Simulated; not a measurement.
# Te3, LDA with spin-orbit coupling: a self-consistent calculation at fixed positions

Program: an electronic-structure code (development build), plane waves with its own PAW datasets. The cell matches entry 2310839 of the Crystallography Open Database, at 0.999 times its volume per atom.

## Input

Lengths are in Å, energies in eV and positions fractional. Keys for the starting density, mixing and convergence are left out.

```yaml
crystal:
  lattice:
    - [4.4560477, 0.0, 0.0]
    - [-2.22802385, 3.85905208, 0.0]
    - [0.0, 0.0, 5.92746721]
  atoms:
    - { symbol: Te, position: [0.2633, 0.0, 0.3333] }
    - { symbol: Te, position: [0.0, 0.2633, 0.66663] }
    - { symbol: Te, position: [0.7367, 0.7367, 0.99997] }
kpoints:
  mp_grid: { grid: [5, 5, 3], shift: [0.0, 0.0, 0.0] }
magnetization:
  noncollinear: true
  spin_orbit: true
scf:
  occupations: { method: fermi_dirac, width: 0.0119 }
hamiltonian:
  pseudopotentials: { kind: paw_fr }
  xc: lda
basis:
  ecutwfc: 420
```

## Result

- Free energy: -20489.3858 eV per cell, -6829.7953 eV per atom (its zero depends on the PAW datasets)
- Energy extrapolated to zero smearing: -20489.3858 eV per cell
- Valence electrons: 48
- k-points at the start of the run: 12
- Spin: spinor wavefunctions, with every site's spin moment under 0.01 μB

Electrons near each atom are the smooth valence density's integral over a sphere (radii in Å: Te 1.40). The spheres may overlap, only waves up to 11 Å⁻¹ are summed, and the values aren't ionic charges.

| Atom | Electrons |
|---|---|
| Te 1 | 14.02 |
| Te 2 | 14.02 |
| Te 3 | 14.02 |

Long-wave Fourier components of the smooth valence density, as its integral over the cell times exp(-iG·r), in electrons:

| h k l | d, Å | Re | Im |
|---|---|---|---|
| 0 1 0 | 3.859 | 9.32 | 0.00 |
| 1 0 0 | 3.859 | 9.32 | 0.00 |
| 1 -1 0 | 3.859 | 9.32 | 0.00 |
| 0 1 1 | 3.234 | 3.18 | 5.51 |
| 0 1 -1 | 3.234 | -14.0 | 24.2 |
| 1 0 1 | 3.234 | -14.0 | 24.2 |
| 1 0 -1 | 3.234 | 3.18 | 5.51 |
| 1 -1 1 | 3.234 | -6.36 | 0.00 |
| 1 -1 -1 | 3.234 | 27.9 | -0.01 |
| 0 1 2 | 2.350 | -10.3 | 17.9 |
| 0 1 -2 | 2.350 | 2.42 | 4.18 |
| 1 0 2 | 2.350 | 2.41 | 4.19 |
| 1 0 -2 | 2.350 | -10.3 | 17.9 |
| 1 -1 2 | 2.350 | 20.6 | 0.01 |

This state isn't known to be the ground state.
